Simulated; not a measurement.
# Sr2OAg3, r2SCAN: a self-consistent calculation at fixed positions

Program: an electronic-structure code (development build), plane waves with its own PAW datasets. The cell is a known structure type with other elements put in, at an estimated volume. It was generated, and needn't be a real material.

## Input

Lengths are in Å, energies in eV and positions fractional. Keys for the starting density, mixing and convergence are left out.

```yaml
crystal:
  lattice:
    - [2.863674, 4.960027, 0.0]
    - [-2.863674, 4.960027, 0.0]
    - [0.0, 0.0, 4.652891]
  atoms:
    - { symbol: Sr, position: [0.3333, 0.3334, 0.0] }
    - { symbol: Sr, position: [0.6666, 0.6667, 0.0] }
    - { symbol: O, position: [0.0, 0.0, 0.0] }
    - { symbol: Ag, position: [0.5, 0.5, 0.5] }
    - { symbol: Ag, position: [0.5, 0.0, 0.5] }
    - { symbol: Ag, position: [0.0, 0.5, 0.5] }
kpoints:
  mp_grid: { grid: [4, 4, 4], shift: [0.0, 0.0, 0.5] }
magnetization:
  spin_polarized: false
scf:
  occupations: { method: gaussian, width: 0.0271 }
  lower_state_search: "off"
hamiltonian:
  pseudopotentials: { kind: paw }
  xc: r2scan
total_charge: 2
basis:
  ecutwfc: 500
```

## Result

- Free energy: -30507.1432 eV per cell, -5084.5239 eV per atom (its zero depends on the PAW datasets)
- Energy extrapolated to zero smearing: -30507.1415 eV per cell
- Valence electrons: 81
- k-points at the start of the run: 14
- Spin: not polarised

Electrons near each atom are the smooth valence density's integral over a sphere (radii in Å: Sr 1.40, O 0.95, Ag 1.40). The spheres may overlap, only waves up to 11 Å⁻¹ are summed, and the values aren't ionic charges.

| Atom | Electrons |
|---|---|
| Sr 1 | 8.07 |
| Sr 2 | 8.07 |
| O 3 | 5.22 |
| Ag 4 | 18.03 |
| Ag 5 | 18.03 |
| Ag 6 | 18.03 |

Long-wave Fourier components of the smooth valence density, as its integral over the cell times exp(-iG·r), in electrons:

| h k l | d, Å | Re | Im |
|---|---|---|---|
| 0 1 0 | 4.960 | -17.5 | 0.00 |
| 1 0 0 | 4.960 | -17.5 | 0.00 |
| 1 1 0 | 4.960 | -17.5 | 0.00 |
| 0 0 1 | 4.653 | -28.6 | 0.00 |
| 0 1 1 | 3.393 | 13.3 | 0.00 |
| 0 1 -1 | 3.393 | 13.3 | 0.00 |
| 1 0 1 | 3.393 | 13.3 | 0.00 |
| 1 0 -1 | 3.393 | 13.3 | 0.00 |
| 1 1 1 | 3.393 | 13.3 | 0.00 |
| 1 1 -1 | 3.393 | 13.3 | 0.00 |
| 1 -1 0 | 2.864 | 1.03 | 0.01 |
| 1 2 0 | 2.864 | 1.03 | 0.00 |
| 2 1 0 | 2.864 | 1.03 | 0.00 |
| 0 2 0 | 2.480 | 32.3 | 0.00 |

This state isn't known to be the ground state.
